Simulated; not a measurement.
# AlLiSi, PBE: a self-consistent calculation at fixed positions

Program: an electronic-structure code (development build), plane waves with its own PAW datasets. The cell matches entry 8103924 of the Crystallography Open Database, at 1.011 times its volume per atom.

## Input

Lengths are in Å, energies in eV and positions fractional. Keys for the starting density, mixing and convergence are left out.

```yaml
crystal:
  lattice:
    - [0.0, 2.976158, 2.976158]
    - [2.976158, 0.0, 2.976158]
    - [2.976158, 2.976158, 0.0]
  atoms:
    - { symbol: Al, position: [0.0, 0.0, 0.0] }
    - { symbol: Li, position: [0.5, 0.5, 0.5] }
    - { symbol: Si, position: [0.25, 0.25, 0.25] }
kpoints:
  mp_grid: { grid: [5, 5, 5], shift: [0.0, 0.0, 0.0] }
magnetization:
  spin_polarized: false
scf:
  occupations: { method: fermi_dirac }
  lower_state_search: "off"
hamiltonian:
  pseudopotentials: { kind: paw }
  xc: pbe
basis:
  ecutwfc: 420
```

## Result

- Free energy: -1378.6168 eV per cell, -459.5389 eV per atom (its zero depends on the PAW datasets)
- Energy extrapolated to zero smearing: -1378.6135 eV per cell
- Valence electrons: 10
- k-points at the start of the run: 10
- Spin: not polarised

Electrons near each atom are the smooth valence density's integral over a sphere (radii in Å: Al 1.40, Li 1.40, Si 1.40). The spheres may overlap, only waves up to 11 Å⁻¹ are summed, and the values aren't ionic charges.

| Atom | Electrons |
|---|---|
| Al 1 | 2.07 |
| Li 2 | 2.90 |
| Si 3 | 3.44 |

Long-wave Fourier components of the smooth valence density, as its integral over the cell times exp(-iG·r), in electrons:

| h k l | d, Å | Re | Im |
|---|---|---|---|
| 0 0 1 | 3.437 | -1.19 | -1.58 |
| 0 1 0 | 3.437 | -1.19 | -1.58 |
| 1 0 0 | 3.437 | -1.19 | -1.58 |
| 1 1 1 | 3.437 | -1.19 | 1.58 |
| 0 1 1 | 2.976 | 1.21 | 0.00 |
| 1 0 1 | 2.976 | 1.21 | 0.00 |
| 1 1 0 | 2.976 | 1.21 | 0.00 |
| 0 1 -1 | 2.104 | 1.51 | 0.00 |
| 1 0 -1 | 2.104 | 1.51 | 0.00 |
| 1 1 2 | 2.104 | 1.51 | 0.00 |
| 1 2 1 | 2.104 | 1.51 | 0.00 |
| 1 -1 0 | 2.104 | 1.51 | 0.00 |
| 2 1 1 | 2.104 | 1.51 | 0.00 |
| 0 1 2 | 1.795 | -1.59 | -0.20 |

This state isn't known to be the ground state.
